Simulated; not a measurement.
# Y2Cl2Mo2O8, r2SCAN: a self-consistent calculation at fixed positions

Program: an electronic-structure code (development build), plane waves with its own PAW datasets. The cell is strained, with displaced atoms. It was generated, and needn't be a real material.

## Input

Lengths are in Å, energies in eV and positions fractional. Keys for the starting density, mixing and convergence are left out.

```yaml
crystal:
  lattice:
    - [5.249789, 3.702, 0.03991]
    - [5.27527, -3.73803, 0.039312]
    - [2.02263, -0.007637, -6.681604]
  atoms:
    - { symbol: "Y", position: [0.216479, 0.222239, 0.885082] }
    - { symbol: "Y", position: [0.782061, 0.771006, 0.109924] }
    - { symbol: Cl, position: [0.015, 0.01035, 0.230713] }
    - { symbol: Cl, position: [0.995843, 0.995059, 0.756448] }
    - { symbol: Mo, position: [0.358526, 0.363053, 0.266379] }
    - { symbol: Mo, position: [0.640265, 0.626559, 0.7315] }
    - { symbol: O, position: [0.300397, 0.297661, 0.532257] }
    - { symbol: O, position: [0.704799, 0.712089, 0.459521] }
    - { symbol: O, position: [0.45711, 0.454991, 0.800681] }
    - { symbol: O, position: [0.556268, 0.537226, 0.200577] }
    - { symbol: O, position: [0.509652, 0.882224, 0.848352] }
    - { symbol: O, position: [0.117347, 0.499128, 0.154636] }
    - { symbol: O, position: [0.489239, 0.117604, 0.149588] }
    - { symbol: O, position: [0.878915, 0.510887, 0.845343] }
kpoints:
  mp_grid: { grid: [3, 3, 3], shift: [0.5, 0.5, 0.5] }
magnetization:
  spin_polarized: false
scf:
  occupations: { method: fermi_dirac }
  lower_state_search: "off"
hamiltonian:
  pseudopotentials: { kind: paw }
  xc: r2scan
basis:
  ecutwfc: 500
```

## Result

- Free energy: -24386.8603 eV per cell, -1741.9186 eV per atom (its zero depends on the PAW datasets)
- Energy extrapolated to zero smearing: -24386.8603 eV per cell
- Valence electrons: 112
- k-points at the start of the run: 14
- Spin: not polarised

Electrons near each atom are the smooth valence density's integral over a sphere (radii in Å: Y 1.40, Cl 1.28, Mo 1.40, O 0.95). The spheres may overlap, only waves up to 11 Å⁻¹ are summed, and the values aren't ionic charges.

| Atom | Electrons |
|---|---|
| Y 1 | 8.65 |
| Y 2 | 8.66 |
| Cl 3 | 6.24 |
| Cl 4 | 6.24 |
| Mo 5 | 13.91 |
| Mo 6 | 13.89 |
| O 7 | 5.72 |
| O 8 | 5.68 |
| O 9 | 5.73 |
| O 10 | 5.67 |
| O 11 | 5.70 |
| O 12 | 5.80 |
| O 13 | 5.73 |
| O 14 | 5.81 |

Long-wave Fourier components of the smooth valence density, as its integral over the cell times exp(-iG·r), in electrons:

| h k l | d, Å | Re | Im |
|---|---|---|---|
| 0 0 1 | 6.697 | 17.4 | -0.06 |
| 0 1 0 | 6.008 | -17.7 | -0.43 |
| 1 0 0 | 5.971 | -16.2 | 0.14 |
| 1 1 0 | 5.048 | -23.2 | -0.70 |
| 0 1 1 | 4.901 | -4.94 | 0.10 |
| 1 0 1 | 4.879 | -5.40 | 0.05 |
| 1 1 1 | 4.723 | 19.6 | 0.41 |
| 0 1 -1 | 4.139 | 8.92 | 0.15 |
| 1 0 -1 | 4.128 | 10.1 | 0.23 |
| 1 -1 0 | 3.720 | 45.6 | -1.73 |
| 1 1 -1 | 3.575 | -28.5 | -1.34 |
| 0 0 2 | 3.348 | -27.8 | -0.34 |
| 1 -1 -1 | 3.252 | -6.36 | -0.75 |
| 1 -1 1 | 3.252 | -6.38 | -0.53 |

This state isn't known to be the ground state.
